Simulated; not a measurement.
# La4S8Pt4, r2SCAN: a self-consistent calculation at fixed positions

Program: an electronic-structure code (development build), plane waves with its own PAW datasets. The cell is a known structure type with other elements put in, at an estimated volume. It was generated, and needn't be a real material.

## Input

Lengths are in Å, energies in eV and positions fractional. Keys for the starting density, mixing and convergence are left out.

```yaml
crystal:
  lattice:
    - [6.7855, 0.0, 0.0]
    - [0.0, 7.494745, 0.0]
    - [-1.078415, 0.0, 7.017968]
  atoms:
    - { symbol: La, position: [0.80688, 0.05472, 0.19758] }
    - { symbol: La, position: [0.19312, 0.55472, 0.30242] }
    - { symbol: La, position: [0.19312, 0.94528, 0.80242] }
    - { symbol: La, position: [0.80688, 0.44528, 0.69758] }
    - { symbol: S, position: [0.4147, 0.6184, 0.7194] }
    - { symbol: S, position: [0.5853, 0.1184, 0.7806] }
    - { symbol: S, position: [0.5853, 0.3816, 0.2806] }
    - { symbol: S, position: [0.4147, 0.8816, 0.2194] }
    - { symbol: Pt, position: [0.4112, 0.15223, 0.4342] }
    - { symbol: Pt, position: [0.5888, 0.65223, 0.0658] }
    - { symbol: Pt, position: [0.5888, 0.84777, 0.5658] }
    - { symbol: Pt, position: [0.4112, 0.34777, 0.9342] }
    - { symbol: S, position: [0.0873, 0.2281, 0.5015] }
    - { symbol: S, position: [0.9127, 0.7281, 0.9985] }
    - { symbol: S, position: [0.9127, 0.7719, 0.4985] }
    - { symbol: S, position: [0.0873, 0.2719, 0.0015] }
kpoints:
  mp_grid: { grid: [3, 3, 3], shift: [0.5, 0.0, 0.0] }
magnetization:
  spin_polarized: false
scf:
  occupations: { method: fermi_dirac, width: 0.0251 }
  lower_state_search: "off"
hamiltonian:
  pseudopotentials: { kind: paw }
  xc: r2scan
basis:
  ecutwfc: 500
```

## Result

- Free energy: -82474.9875 eV per cell, -5154.6867 eV per atom (its zero depends on the PAW datasets)
- Energy extrapolated to zero smearing: -82474.9749 eV per cell
- Valence electrons: 164
- k-points at the start of the run: 10
- Spin: not polarised

Electrons near each atom are the smooth valence density's integral over a sphere (radii in Å: La 1.40, S 1.32, Pt 1.40). The spheres may overlap, only waves up to 11 Å⁻¹ are summed, and the values aren't ionic charges.

| Atom | Electrons |
|---|---|
| La 1 | 8.12 |
| La 2 | 8.12 |
| La 3 | 8.12 |
| La 4 | 8.12 |
| S 5 | 5.43 |
| S 6 | 5.43 |
| S 7 | 5.43 |
| S 8 | 5.43 |
| Pt 9 | 17.03 |
| Pt 10 | 17.03 |
| Pt 11 | 17.03 |
| Pt 12 | 17.03 |
| S 13 | 5.46 |
| S 14 | 5.46 |
| S 15 | 5.46 |
| S 16 | 5.46 |

Long-wave Fourier components of the smooth valence density, as its integral over the cell times exp(-iG·r), in electrons:

| h k l | d, Å | Re | Im |
|---|---|---|---|
| 1 0 0 | 6.707 | -42.7 | 0.00 |
| 0 1 1 | 5.123 | -22.6 | 0.00 |
| 0 1 -1 | 5.123 | -22.6 | 0.00 |
| 1 1 0 | 4.998 | -19.8 | 0.00 |
| 1 -1 0 | 4.998 | 19.8 | 0.00 |
| 1 1 -1 | 4.308 | 15.3 | 0.00 |
| 1 -1 -1 | 4.308 | 15.3 | 0.00 |
| 1 1 1 | 3.869 | 29.4 | 0.00 |
| 1 -1 1 | 3.869 | 29.4 | 0.00 |
| 0 2 0 | 3.747 | -13.3 | 0.00 |
| 0 0 2 | 3.509 | 18.7 | 0.00 |
| 2 0 0 | 3.353 | 18.5 | 0.00 |
| 1 0 -2 | 3.323 | -38.5 | 0.00 |
| 0 2 1 | 3.306 | -17.1 | 0.00 |

This state isn't known to be the ground state.
